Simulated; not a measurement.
# Cs2Y2Cd2Se6, a composed functional: a self-consistent calculation at fixed positions

Program: an electronic-structure code (development build), plane waves with its own PAW datasets. The cell is strained, with displaced atoms. It was generated, and needn't be a real material.

## Input

Lengths are in Å, energies in eV and positions fractional. Keys for the starting density, mixing and convergence are left out.

```yaml
crystal:
  lattice:
    - [4.338107, 0.114824, 0.035681]
    - [1.954784, -7.614377, -0.210609]
    - [-0.093136, -0.319558, -11.377082]
  atoms:
    - { symbol: Cs, position: [0.747597, 0.510935, 0.752838] }
    - { symbol: Cs, position: [0.259376, 0.481351, 0.25097] }
    - { symbol: "Y", position: [0.997772, 0.996079, 0.001984] }
    - { symbol: "Y", position: [0.002392, 0.996055, 0.50263] }
    - { symbol: Cd, position: [0.45555, 0.08571, 0.745579] }
    - { symbol: Cd, position: [0.535483, 0.918054, 0.24879] }
    - { symbol: Se, position: [0.379815, 0.236348, 0.95284] }
    - { symbol: Se, position: [0.618576, 0.764175, 0.457354] }
    - { symbol: Se, position: [0.614521, 0.762052, 0.040806] }
    - { symbol: Se, position: [0.385104, 0.241597, 0.545223] }
    - { symbol: Se, position: [0.067182, 0.874036, 0.750109] }
    - { symbol: Se, position: [0.94664, 0.117137, 0.249576] }
kpoints:
  mp_grid: { grid: [4, 3, 2], shift: [0.5, 0.5, 0.5] }
magnetization:
  spin_polarized: false
scf:
  occupations: { method: fermi_dirac }
  lower_state_search: "off"
hamiltonian:
  pseudopotentials: { kind: paw }
  xc:
    exchange: { pbe: { weight: 1.0, kappa: 1.165, mu: 0.1159 } }
    correlation: pbesol
basis:
  ecutwfc: 420
```

## Result

- Free energy: -67643.2885 eV per cell, -5636.9407 eV per atom (its zero depends on the PAW datasets)
- Energy extrapolated to zero smearing: -67643.2885 eV per cell
- Valence electrons: 176
- k-points at the start of the run: 12
- Spin: not polarised

Electrons near each atom are the smooth valence density's integral over a sphere (radii in Å: Cs 1.40, Y 1.40, Cd 1.40, Se 1.40). The spheres may overlap, only waves up to 11 Å⁻¹ are summed, and the values aren't ionic charges.

| Atom | Electrons |
|---|---|
| Cs 1 | 6.70 |
| Cs 2 | 6.69 |
| Y 3 | 8.77 |
| Y 4 | 8.75 |
| Cd 5 | 18.82 |
| Cd 6 | 18.81 |
| Se 7 | 15.04 |
| Se 8 | 15.07 |
| Se 9 | 15.05 |
| Se 10 | 15.07 |
| Se 11 | 15.06 |
| Se 12 | 15.08 |

Long-wave Fourier components of the smooth valence density, as its integral over the cell times exp(-iG·r), in electrons:

| h k l | d, Å | Re | Im |
|---|---|---|---|
| 0 0 1 | 11.362 | -0.25 | 0.90 |
| 0 1 0 | 7.654 | 62.6 | 0.30 |
| 0 1 1 | 6.523 | 12.6 | -0.37 |
| 0 1 -1 | 6.186 | -12.6 | 1.26 |
| 0 0 2 | 5.681 | -10.6 | -0.92 |
| 0 1 2 | 4.692 | -19.1 | -0.19 |
| 0 1 -2 | 4.442 | -18.5 | 2.50 |
| 1 0 0 | 4.229 | -31.8 | -2.05 |
| 1 1 0 | 4.112 | -30.8 | -0.42 |
| 1 0 -1 | 4.002 | -16.8 | 0.41 |
| 1 0 1 | 3.926 | 17.6 | -0.45 |
| 1 1 1 | 3.869 | -18.2 | -1.44 |
| 1 1 -1 | 3.864 | 18.5 | -0.66 |
| 0 2 0 | 3.827 | -11.3 | 1.44 |

This state isn't known to be the ground state.
